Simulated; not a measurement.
# Cl6Tl2Bi2Mg2Ba, a composed functional: a self-consistent calculation at fixed positions

Program: an electronic-structure code (development build), plane waves with its own PAW datasets. The cell is a stack of two films. It was generated, and needn't be a real material.

## Input

Lengths are in Å, energies in eV and positions fractional. Keys for the starting density, mixing and convergence are left out.

```yaml
crystal:
  lattice:
    - [7.944658, -0.060012, 0.037554]
    - [-0.034901, 4.635581, 0.014343]
    - [0.051747, 0.033984, 10.914058]
  atoms:
    - { symbol: Cl, position: [0.864376, 0.712572, 0.306363] }
    - { symbol: Cl, position: [0.113118, 0.204806, 0.144675] }
    - { symbol: Cl, position: [0.494329, 0.686221, 0.462053] }
    - { symbol: Cl, position: [0.174024, 0.204802, 0.413158] }
    - { symbol: Cl, position: [0.439617, 0.713389, 0.055551] }
    - { symbol: Cl, position: [0.53797, 0.197694, 0.264316] }
    - { symbol: Tl, position: [0.28136, 0.714897, 0.284877] }
    - { symbol: Tl, position: [0.760997, 0.228115, 0.430196] }
    - { symbol: Bi, position: [0.432736, 0.428932, 0.603478] }
    - { symbol: Bi, position: [0.918002, 0.916913, 0.771564] }
    - { symbol: Mg, position: [0.794043, 0.377741, 0.615277] }
    - { symbol: Mg, position: [0.524309, 0.884463, 0.768086] }
    - { symbol: Ba, position: [0.166959, 0.412012, 0.886433] }
kpoints:
  mp_grid: { grid: [3, 4, 2], shift: [0.0, 0.0, 0.0] }
magnetization:
  spin_polarized: false
scf:
  occupations: { method: fermi_dirac }
  lower_state_search: "off"
hamiltonian:
  pseudopotentials: { kind: paw }
  xc: { exchange: r2scan, correlation: pbe }
basis:
  ecutwfc: 500
```

## Result

- Free energy: -64054.6977 eV per cell, -4927.2844 eV per atom (its zero depends on the PAW datasets)
- Energy extrapolated to zero smearing: -64054.6147 eV per cell
- Valence electrons: 128
- k-points at the start of the run: 14
- Spin: not polarised

Electrons near each atom are the smooth valence density's integral over a sphere (radii in Å: Cl 1.28, Tl 1.40, Bi 1.40, Mg 1.40, Ba 1.40). The spheres may overlap, only waves up to 11 Å⁻¹ are summed, and the values aren't ionic charges.

| Atom | Electrons |
|---|---|
| Cl 1 | 6.20 |
| Cl 2 | 6.21 |
| Cl 3 | 6.74 |
| Cl 4 | 6.21 |
| Cl 5 | 6.18 |
| Cl 6 | 6.25 |
| Tl 7 | 11.09 |
| Tl 8 | 11.40 |
| Bi 9 | 13.36 |
| Bi 10 | 12.94 |
| Mg 11 | 9.30 |
| Mg 12 | 8.70 |
| Ba 13 | 7.36 |

Long-wave Fourier components of the smooth valence density, as its integral over the cell times exp(-iG·r), in electrons:

| h k l | d, Å | Re | Im |
|---|---|---|---|
| 0 0 1 | 10.914 | -27.0 | 1.48 |
| 1 0 0 | 7.944 | -10.7 | -1.42 |
| 1 0 1 | 6.452 | -2.33 | -13.6 |
| 1 0 -1 | 6.394 | 23.3 | -16.7 |
| 0 0 2 | 5.457 | -16.9 | 6.79 |
| 0 1 0 | 4.635 | -5.66 | -2.91 |
| 1 0 2 | 4.518 | -6.80 | 11.1 |
| 1 0 -2 | 4.478 | -7.34 | -11.4 |
| 0 1 1 | 4.276 | 9.03 | 15.7 |
| 0 1 -1 | 4.257 | 11.4 | 11.1 |
| 1 -1 0 | 4.030 | 2.18 | 17.2 |
| 1 1 0 | 3.977 | 16.6 | -0.27 |
| 2 0 0 | 3.972 | 2.90 | 15.7 |
| 1 -1 -1 | 3.781 | 7.90 | -3.97 |

This state isn't known to be the ground state.
